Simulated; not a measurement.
# K2LiReF6, PBE: a self-consistent calculation at fixed positions

Program: an electronic-structure code (development build), plane waves with its own PAW datasets. The cell is a known structure type with other elements put in, then strained and with its atoms displaced. It was generated, and needn't be a real material.

## Input

Lengths are in Å, energies in eV and positions fractional. Keys for the starting density, mixing and convergence are left out.

```yaml
crystal:
  lattice:
    - [-0.102709, 4.057418, 4.092917]
    - [3.910642, -0.010774, 4.000982]
    - [3.947738, 4.002581, -0.047871]
  atoms:
    - { symbol: K, position: [0.245891, 0.27765, 0.244714] }
    - { symbol: K, position: [0.761125, 0.724098, 0.741364] }
    - { symbol: Li, position: [0.482415, 0.495154, 0.508862] }
    - { symbol: Re, position: [0.022284, 0.978419, 0.980127] }
    - { symbol: F, position: [0.762613, 0.220132, 0.235123] }
    - { symbol: F, position: [0.238214, 0.746445, 0.250104] }
    - { symbol: F, position: [0.231672, 0.771991, 0.776096] }
    - { symbol: F, position: [0.748323, 0.245084, 0.767897] }
    - { symbol: F, position: [0.20522, 0.242885, 0.775876] }
    - { symbol: F, position: [0.742413, 0.758791, 0.266391] }
kpoints:
  mp_grid: { grid: [4, 4, 4], shift: [0.0, 0.0, 0.5] }
magnetization:
  spin_polarized: false
scf:
  occupations: { method: fermi_dirac }
  lower_state_search: "off"
hamiltonian:
  pseudopotentials: { kind: paw }
  xc: pbe
basis:
  ecutwfc: 420
```

## Result

- Free energy: -19001.1479 eV per cell, -1900.1148 eV per atom (its zero depends on the PAW datasets)
- Energy extrapolated to zero smearing: -19001.0086 eV per cell
- Valence electrons: 78
- k-points at the start of the run: 32
- Spin: not polarised

Electrons near each atom are the smooth valence density's integral over a sphere (radii in Å: K 1.40, Li 1.40, Re 1.40, F 0.96). The spheres may overlap, only waves up to 11 Å⁻¹ are summed, and the values aren't ionic charges.

| Atom | Electrons |
|---|---|
| K 1 | 7.86 |
| K 2 | 7.87 |
| Li 3 | 2.94 |
| Re 4 | 15.52 |
| F 5 | 6.77 |
| F 6 | 6.78 |
| F 7 | 7.04 |
| F 8 | 6.77 |
| F 9 | 6.84 |
| F 10 | 6.74 |

Long-wave Fourier components of the smooth valence density, as its integral over the cell times exp(-iG·r), in electrons:

| h k l | d, Å | Re | Im |
|---|---|---|---|
| 1 0 0 | 4.748 | 12.8 | -1.38 |
| 0 0 1 | 4.662 | 11.6 | 1.20 |
| 0 1 0 | 4.606 | 9.42 | 1.47 |
| 1 1 1 | 4.588 | 15.9 | 1.22 |
| 1 1 0 | 4.069 | 12.7 | 0.05 |
| 1 0 1 | 4.035 | 12.2 | 0.04 |
| 0 1 1 | 3.978 | 12.7 | 0.22 |
| 1 0 -1 | 2.895 | 9.29 | -5.09 |
| 2 1 1 | 2.880 | 9.08 | -2.17 |
| 1 -1 0 | 2.856 | 8.28 | -0.46 |
| 0 1 -1 | 2.850 | 8.51 | -1.85 |
| 1 1 2 | 2.810 | 8.55 | 2.12 |
| 1 2 1 | 2.797 | 8.43 | 2.13 |
| 2 1 0 | 2.482 | 3.83 | -2.16 |

This state isn't known to be the ground state.
